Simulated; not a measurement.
# H5Se8Tl, r2SCAN: a self-consistent calculation at fixed positions

Program: an electronic-structure code (development build), plane waves with its own PAW datasets. The cell is a known structure type with other elements put in, then strained and with its atoms displaced. It was generated, and needn't be a real material.

## Input

Lengths are in Å, energies in eV and positions fractional. Keys for the starting density, mixing and convergence are left out.

```yaml
crystal:
  lattice:
    - [-0.174495, 3.241596, -0.058744]
    - [9.265676, -2.082864, 0.164204]
    - [2.031923, 0.037739, -8.43745]
  atoms:
    - { symbol: H, position: [0.424493, 0.015835, 0.465432] }
    - { symbol: Se, position: [0.185479, 0.47951, 0.68444] }
    - { symbol: Se, position: [0.708948, 0.51337, 0.336703] }
    - { symbol: Se, position: [0.539273, 0.180865, 0.675868] }
    - { symbol: Se, position: [0.490968, 0.889352, 0.251891] }
    - { symbol: H, position: [0.110843, 0.309547, 0.492197] }
    - { symbol: H, position: [0.851563, 0.674223, 0.511255] }
    - { symbol: Tl, position: [0.044056, 0.032067, 0.011774] }
    - { symbol: Se, position: [0.572834, 0.27083, 0.010263] }
    - { symbol: Se, position: [0.329601, 0.680779, 0.020844] }
    - { symbol: H, position: [0.805757, 0.575137, 0.819655] }
    - { symbol: H, position: [0.206593, 0.414131, 0.161505] }
    - { symbol: Se, position: [0.887025, 0.855347, 0.679576] }
    - { symbol: Se, position: [0.168816, 0.150557, 0.303638] }
kpoints:
  mp_grid: { grid: [6, 2, 2], shift: [0.5, 0.5, 0.5] }
magnetization:
  spin_polarized: false
scf:
  occupations: { method: fermi_dirac, width: 0.0109 }
  lower_state_search: "off"
hamiltonian:
  pseudopotentials: { kind: paw }
  xc: r2scan
basis:
  ecutwfc: 500
```

## Result

- Free energy: -55348.7422 eV per cell, -3953.4816 eV per atom (its zero depends on the PAW datasets)
- Energy extrapolated to zero smearing: -55348.7414 eV per cell
- Valence electrons: 146
- k-points at the start of the run: 12
- Spin: not polarised

Electrons near each atom are the smooth valence density's integral over a sphere (radii in Å: H 0.66, Se 1.40, Tl 1.40). The spheres may overlap, only waves up to 11 Å⁻¹ are summed, and the values aren't ionic charges.

| Atom | Electrons |
|---|---|
| H 1 | 0.46 |
| Se 2 | 14.58 |
| Se 3 | 14.58 |
| Se 4 | 14.64 |
| Se 5 | 14.83 |
| H 6 | 0.44 |
| H 7 | 0.42 |
| Tl 8 | 11.43 |
| Se 9 | 14.91 |
| Se 10 | 14.58 |
| H 11 | 0.44 |
| H 12 | 0.44 |
| Se 13 | 14.58 |
| Se 14 | 14.74 |

Long-wave Fourier components of the smooth valence density, as its integral over the cell times exp(-iG·r), in electrons:

| h k l | d, Å | Re | Im |
|---|---|---|---|
| 0 1 0 | 8.914 | 7.85 | -8.86 |
| 0 0 1 | 8.463 | 7.62 | -5.20 |
| 0 1 1 | 6.955 | 8.04 | -5.24 |
| 0 1 -1 | 5.554 | 3.26 | 7.73 |
| 0 2 0 | 4.457 | 0.19 | -6.17 |
| 0 2 1 | 4.362 | -23.3 | -14.1 |
| 0 0 2 | 4.231 | -17.8 | -16.2 |
| 0 1 2 | 4.200 | -3.37 | -9.16 |
| 0 2 -1 | 3.626 | -10.0 | 0.21 |
| 0 1 -2 | 3.531 | -9.75 | 4.26 |
| 0 2 2 | 3.477 | -7.40 | -4.12 |
| 1 -1 0 | 3.238 | 4.12 | -7.88 |
| 1 0 0 | 3.117 | -14.2 | -6.76 |
| 1 -1 -1 | 3.031 | -6.34 | 7.58 |

This state isn't known to be the ground state.
